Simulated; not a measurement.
# O16Ta2Rb6, r2SCAN: a self-consistent calculation at fixed positions

Program: an electronic-structure code (development build), plane waves with its own PAW datasets. The cell is strained, with displaced atoms. It was generated, and needn't be a real material.

## Input

Lengths are in Å, energies in eV and positions fractional. Keys for the starting density, mixing and convergence are left out.

```yaml
crystal:
  lattice:
    - [-7.410434, -0.303862, 8.489105]
    - [3.437121, -3.488853, 4.142926]
    - [3.699228, 3.709205, 4.106397]
  atoms:
    - { symbol: O, position: [0.05004, 0.003181, 0.334947] }
    - { symbol: O, position: [0.529307, 0.549637, 0.811642] }
    - { symbol: O, position: [0.324222, 0.603238, 0.334642] }
    - { symbol: O, position: [0.826556, 0.103547, 0.852741] }
    - { symbol: O, position: [0.177629, 0.174374, 0.877478] }
    - { symbol: O, position: [0.683267, 0.662658, 0.41603] }
    - { symbol: O, position: [0.456369, 0.186314, 0.473152] }
    - { symbol: O, position: [0.975075, 0.661187, 0.999592] }
    - { symbol: Ta, position: [0.995666, 0.994811, 0.992232] }
    - { symbol: Ta, position: [0.492154, 0.518806, 0.486124] }
    - { symbol: Rb, position: [0.244963, 0.228679, 0.264923] }
    - { symbol: Rb, position: [0.743367, 0.727686, 0.745706] }
    - { symbol: O, position: [0.42284, 0.418203, 0.847484] }
    - { symbol: O, position: [0.927623, 0.948756, 0.352556] }
    - { symbol: O, position: [0.362189, 0.804813, 0.352573] }
    - { symbol: O, position: [0.878237, 0.26155, 0.869091] }
    - { symbol: O, position: [0.145446, 0.103206, 0.721852] }
    - { symbol: O, position: [0.648055, 0.652207, 0.192771] }
    - { symbol: O, position: [0.071803, 0.633341, 0.077197] }
    - { symbol: O, position: [0.575412, 0.127461, 0.589202] }
    - { symbol: Rb, position: [0.139735, 0.602503, 0.637712] }
    - { symbol: Rb, position: [0.632653, 0.108681, 0.124853] }
    - { symbol: Rb, position: [0.373213, 0.868509, 0.895871] }
    - { symbol: Rb, position: [0.868609, 0.385833, 0.419138] }
kpoints:
  mp_grid: { grid: [2, 3, 3], shift: [0.5, 0.5, 0.5] }
magnetization:
  spin_polarized: false
scf:
  occupations: { method: fermi_dirac }
  lower_state_search: "off"
hamiltonian:
  pseudopotentials: { kind: paw }
  xc: r2scan
basis:
  ecutwfc: 500
```

## Result

- Free energy: -48638.6272 eV per cell, -2026.6095 eV per atom (its zero depends on the PAW datasets)
- Energy extrapolated to zero smearing: -48638.6061 eV per cell
- Valence electrons: 176
- k-points at the start of the run: 9
- Spin: not polarised

Electrons near each atom are the smooth valence density's integral over a sphere (radii in Å: O 0.95, Ta 1.40, Rb 1.40). The spheres may overlap, only waves up to 11 Å⁻¹ are summed, and the values aren't ionic charges.

| Atom | Electrons |
|---|---|
| O 1 | 5.66 |
| O 2 | 5.59 |
| O 3 | 5.68 |
| O 4 | 6.03 |
| O 5 | 5.80 |
| O 6 | 5.55 |
| O 7 | 5.57 |
| O 8 | 6.19 |
| Ta 9 | 11.09 |
| Ta 10 | 10.73 |
| Rb 11 | 7.48 |
| Rb 12 | 7.48 |
| O 13 | 5.56 |
| O 14 | 5.64 |
| O 15 | 5.68 |
| O 16 | 6.08 |
| O 17 | 5.77 |
| O 18 | 5.49 |
| O 19 | 6.21 |
| O 20 | 5.56 |
| Rb 21 | 7.50 |
| Rb 22 | 7.48 |
| Rb 23 | 7.50 |
| Rb 24 | 7.50 |

Long-wave Fourier components of the smooth valence density, as the integral over the cell of the density times exp(-iG·r), in electrons:

| h k l | d, Å | Re | Im |
|---|---|---|---|
| 1 0 0 | 11.143 | 0.39 | -2.14 |
| 0 0 1 | 6.118 | -0.46 | 1.41 |
| 0 1 0 | 5.851 | 1.94 | 2.87 |
| 2 0 0 | 5.571 | 19.2 | 0.71 |
| 1 1 0 | 5.473 | 20.7 | -3.30 |
| 1 0 1 | 5.428 | 22.5 | 0.95 |
| 0 1 1 | 5.396 | 25.9 | -0.81 |
| 1 0 -1 | 5.300 | 25.5 | 1.47 |
| 1 1 1 | 5.150 | 2.29 | 3.35 |
| 1 -1 0 | 4.930 | 25.1 | 1.74 |
| 1 -1 -1 | 4.608 | 0.24 | 0.84 |
| 2 1 0 | 4.316 | 2.86 | -0.57 |
| 2 1 1 | 4.183 | -2.02 | 8.41 |
| 2 0 1 | 4.178 | 3.51 | -0.69 |

This state isn't known to be the ground state.
